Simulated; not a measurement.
# Ge2Pd2C, PBEsol +U: a self-consistent calculation at fixed positions

Program: an electronic-structure code (development build), plane waves with its own PAW datasets. The cell is a known structure type with other elements put in, at an estimated volume. It was generated, and needn't be a real material.

## Input

Lengths are in Å, energies in eV and positions fractional. Keys for the starting density, mixing and convergence are left out.

```yaml
crystal:
  lattice:
    - [1.573022, 2.724551, 0.0]
    - [-1.573022, 2.724551, 0.0]
    - [0.0, 0.0, 7.907786]
  atoms:
    - { symbol: Ge, position: [0.3333, 0.3334, 0.8343] }
    - { symbol: Ge, position: [0.6667, 0.6666, 0.1657] }
    - { symbol: Pd, position: [0.3333, 0.3334, 0.35475] }
    - { symbol: Pd, position: [0.6667, 0.6666, 0.64525] }
    - { symbol: C, position: [0.0, 0.0, 0.5] }
kpoints:
  mp_grid: { grid: [7, 7, 3], shift: [0.0, 0.0, 0.5] }
magnetization:
  spin_polarized: false
scf:
  occupations: { method: fermi_dirac }
  lower_state_search: "off"
hamiltonian:
  pseudopotentials: { kind: paw }
  xc: pbesol
  hubbard:
    projectors: all-electron-ortho-atomic
    sites: [{ species: Pd, l: d, u_eff: 1.34 }]
basis:
  ecutwfc: 420
```

## Result

- Free energy: -22561.8732 eV per cell, -4512.3746 eV per atom (its zero depends on the PAW datasets)
- Energy extrapolated to zero smearing: -22561.8248 eV per cell
- Valence electrons: 68
- k-points at the start of the run: 44
- Spin: not polarised

Electrons near each atom are the smooth valence density's integral over a sphere (radii in Å: Ge 1.40, Pd 1.40, C 1.06). The spheres may overlap, only waves up to 11 Å⁻¹ are summed, and the values aren't ionic charges.

| Atom | Electrons |
|---|---|
| Ge 1 | 13.27 |
| Ge 2 | 13.27 |
| Pd 3 | 17.91 |
| Pd 4 | 17.91 |
| C 5 | 3.72 |

Eigenvalues of the Hubbard occupation matrices (for one spin):

- Pd 3 4d: 0.82 0.82 0.96 0.96 0.96
- Pd 4 4d: 0.82 0.82 0.96 0.96 0.96

Long-wave Fourier components of the smooth valence density, as its integral over the cell times exp(-iG·r), in electrons:

| h k l | d, Å | Re | Im |
|---|---|---|---|
| 0 0 1 | 7.908 | -11.0 | 0.00 |
| 0 0 2 | 3.954 | -14.9 | 0.00 |
| 0 1 0 | 2.725 | -17.8 | 0.00 |
| 1 1 0 | 2.725 | -17.8 | 0.00 |
| 1 0 0 | 2.725 | -17.8 | 0.00 |
| 0 0 3 | 2.636 | -0.53 | 0.00 |
| 0 1 1 | 2.576 | -0.95 | 0.00 |
| 0 1 -1 | 2.576 | 0.68 | 0.00 |
| 1 0 1 | 2.576 | -0.95 | 0.00 |
| 1 0 -1 | 2.576 | 0.68 | 0.00 |
| 1 1 1 | 2.576 | 0.68 | 0.00 |
| 1 1 -1 | 2.576 | -0.95 | 0.00 |
| 0 1 2 | 2.244 | 34.1 | 0.00 |
| 0 1 -2 | 2.244 | -18.9 | 0.00 |

This state isn't known to be the ground state.
